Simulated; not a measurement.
# S8Cu4Cd2Ge2, r2SCAN: a self-consistent calculation at fixed positions

Program: an electronic-structure code (development build), plane waves with its own PAW datasets. The cell is disordered. It was generated, and needn't be a real material.

## Input

Lengths are in Å, energies in eV and positions fractional. Keys for the starting density, mixing and convergence are left out.

```yaml
crystal:
  lattice:
    - [7.215627, 0.626741, -0.042261]
    - [-2.221537, 6.380884, -0.685262]
    - [-0.117812, -1.032077, 7.596344]
  atoms:
    - { symbol: S, position: [0.022248, 0.43725, 0.122051] }
    - { symbol: S, position: [0.02468, 0.948923, 0.242515] }
    - { symbol: S, position: [0.64184, 0.485449, 0.490124] }
    - { symbol: S, position: [0.67941, 0.171929, 0.054869] }
    - { symbol: S, position: [0.165449, 0.108498, 0.814921] }
    - { symbol: S, position: [0.202922, 0.262809, 0.520367] }
    - { symbol: Cu, position: [0.673235, 0.635401, 0.173367] }
    - { symbol: Cu, position: [0.898374, 0.709715, 0.859133] }
    - { symbol: Cu, position: [0.425915, 0.984841, 0.406298] }
    - { symbol: Cu, position: [0.336869, 0.268143, 0.171702] }
    - { symbol: S, position: [0.62086, 0.320965, 0.773514] }
    - { symbol: S, position: [0.869292, 0.253504, 0.371828] }
    - { symbol: Cd, position: [0.38248, 0.701294, 0.67303] }
    - { symbol: Cd, position: [0.790119, 0.980815, 0.618813] }
    - { symbol: Ge, position: [0.274208, 0.77167, 0.044512] }
    - { symbol: Ge, position: [0.017414, 0.678042, 0.460904] }
kpoints:
  mp_grid: { grid: [3, 3, 3], shift: [0.0, 0.5, 0.0] }
magnetization:
  spin_polarized: false
scf:
  occupations: { method: fermi_dirac, width: 0.0156 }
  lower_state_search: "off"
hamiltonian:
  pseudopotentials: { kind: paw }
  xc: r2scan
basis:
  ecutwfc: 500
```

## Result

- Free energy: -58902.6786 eV per cell, -3681.4174 eV per atom (its zero depends on the PAW datasets)
- Energy extrapolated to zero smearing: -58902.6755 eV per cell
- Valence electrons: 192
- k-points at the start of the run: 14
- Spin: not polarised

Electrons near each atom are the smooth valence density's integral over a sphere (radii in Å: S 1.32, Cu 1.40, Cd 1.40, Ge 1.40). The spheres may overlap, only waves up to 11 Å⁻¹ are summed, and the values aren't ionic charges.

| Atom | Electrons |
|---|---|
| S 1 | 5.05 |
| S 2 | 5.09 |
| S 3 | 5.07 |
| S 4 | 4.98 |
| S 5 | 4.97 |
| S 6 | 5.03 |
| Cu 7 | 17.93 |
| Cu 8 | 17.94 |
| Cu 9 | 18.00 |
| Cu 10 | 17.95 |
| S 11 | 5.00 |
| S 12 | 5.07 |
| Cd 13 | 18.56 |
| Cd 14 | 18.52 |
| Ge 15 | 12.46 |
| Ge 16 | 12.52 |

Long-wave Fourier components of the smooth valence density, as the integral over the cell of the density times exp(-iG·r), in electrons:

| h k l | d, Å | Re | Im |
|---|---|---|---|
| 0 0 1 | 7.445 | -11.1 | -9.70 |
| 1 0 0 | 6.994 | -8.87 | -0.43 |
| 0 1 0 | 6.399 | 6.92 | 34.8 |
| 0 1 -1 | 5.545 | 1.37 | -6.19 |
| 1 -1 0 | 5.476 | 5.14 | -16.4 |
| 1 0 -1 | 5.348 | 17.0 | -16.6 |
| 1 0 1 | 4.879 | -7.71 | 10.6 |
| 1 -1 1 | 4.715 | -4.36 | -24.6 |
| 0 1 1 | 4.369 | -42.5 | 6.13 |
| 1 1 0 | 4.211 | -15.4 | 5.47 |
| 1 -1 -1 | 4.160 | 36.5 | -10.8 |
| 1 1 -1 | 4.050 | 17.7 | -27.6 |
| 0 0 2 | 3.723 | -3.61 | -23.7 |
| 0 1 -2 | 3.611 | 11.5 | -2.96 |

This state isn't known to be the ground state.
